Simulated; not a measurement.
# Br8Ir4Tl2, PBE: a self-consistent calculation at fixed positions

Program: an electronic-structure code (development build), plane waves with its own PAW datasets. The cell is a known structure type with other elements put in, at an estimated volume. It was generated, and needn't be a real material.

## Input

Lengths are in Å, energies in eV and positions fractional. Keys for the starting density, mixing and convergence are left out.

```yaml
crystal:
  lattice:
    - [8.674603, 0.0, 0.0]
    - [0.0, 7.088476, 0.0]
    - [-2.22222, 0.0, 6.439175]
  atoms:
    - { symbol: Br, position: [0.9336, 0.25, 0.1073] }
    - { symbol: Br, position: [0.0664, 0.75, 0.8927] }
    - { symbol: Br, position: [0.3644, 0.25, 0.0759] }
    - { symbol: Br, position: [0.6356, 0.75, 0.9241] }
    - { symbol: Ir, position: [0.0438, 0.25, 0.7049] }
    - { symbol: Ir, position: [0.9562, 0.75, 0.2951] }
    - { symbol: Tl, position: [0.2064, 0.25, 0.2818] }
    - { symbol: Tl, position: [0.7936, 0.75, 0.7182] }
    - { symbol: Br, position: [0.2667, 0.5017, 0.5021] }
    - { symbol: Br, position: [0.7333, 0.0017, 0.4979] }
    - { symbol: Br, position: [0.7333, 0.4983, 0.4979] }
    - { symbol: Br, position: [0.2667, 0.9983, 0.5021] }
    - { symbol: Ir, position: [0.5751, 0.25, 0.7823] }
    - { symbol: Ir, position: [0.4249, 0.75, 0.2177] }
kpoints:
  mp_grid: { grid: [3, 3, 3], shift: [0.5, 0.5, 0.5] }
magnetization:
  spin_polarized: false
scf:
  occupations: { method: fermi_dirac }
  lower_state_search: "off"
hamiltonian:
  pseudopotentials: { kind: paw }
  xc: pbe
basis:
  ecutwfc: 420
```

## Result

- Free energy: -92869.1326 eV per cell, -6633.5095 eV per atom (its zero depends on the PAW datasets)
- Energy extrapolated to zero smearing: -92868.6085 eV per cell
- Valence electrons: 150
- k-points at the start of the run: 10
- Spin: not polarised

Electrons near each atom are the smooth valence density's integral over a sphere (radii in Å: Br 1.40, Ir 1.40, Tl 1.40). The spheres may overlap, only waves up to 11 Å⁻¹ are summed, and the values aren't ionic charges.

| Atom | Electrons |
|---|---|
| Br 1 | 6.22 |
| Br 2 | 6.22 |
| Br 3 | 6.23 |
| Br 4 | 6.23 |
| Ir 5 | 15.38 |
| Ir 6 | 15.38 |
| Tl 7 | 12.08 |
| Tl 8 | 12.08 |
| Br 9 | 6.18 |
| Br 10 | 6.18 |
| Br 11 | 6.18 |
| Br 12 | 6.18 |
| Ir 13 | 15.39 |
| Ir 14 | 15.39 |

Long-wave Fourier components of the smooth valence density, as its integral over the cell times exp(-iG·r), in electrons:

| h k l | d, Å | Re | Im |
|---|---|---|---|
| 1 0 0 | 8.200 | 9.18 | 0.00 |
| 0 0 1 | 6.439 | -10.4 | 0.00 |
| 1 0 -1 | 6.128 | 15.9 | 0.00 |
| 1 1 0 | 5.363 | -18.0 | 0.00 |
| 1 -1 0 | 5.363 | 18.0 | 0.00 |
| 0 1 1 | 4.766 | 23.0 | 0.00 |
| 0 1 -1 | 4.766 | -23.0 | 0.00 |
| 1 1 -1 | 4.636 | 10.9 | 0.00 |
| 1 -1 -1 | 4.636 | -10.9 | 0.00 |
| 1 0 1 | 4.413 | -32.5 | 0.00 |
| 2 0 -1 | 4.121 | -11.3 | 0.00 |
| 2 0 0 | 4.100 | 9.13 | 0.00 |
| 1 1 1 | 3.746 | -1.09 | 0.00 |
| 1 -1 1 | 3.746 | 1.09 | 0.00 |

This state isn't known to be the ground state.
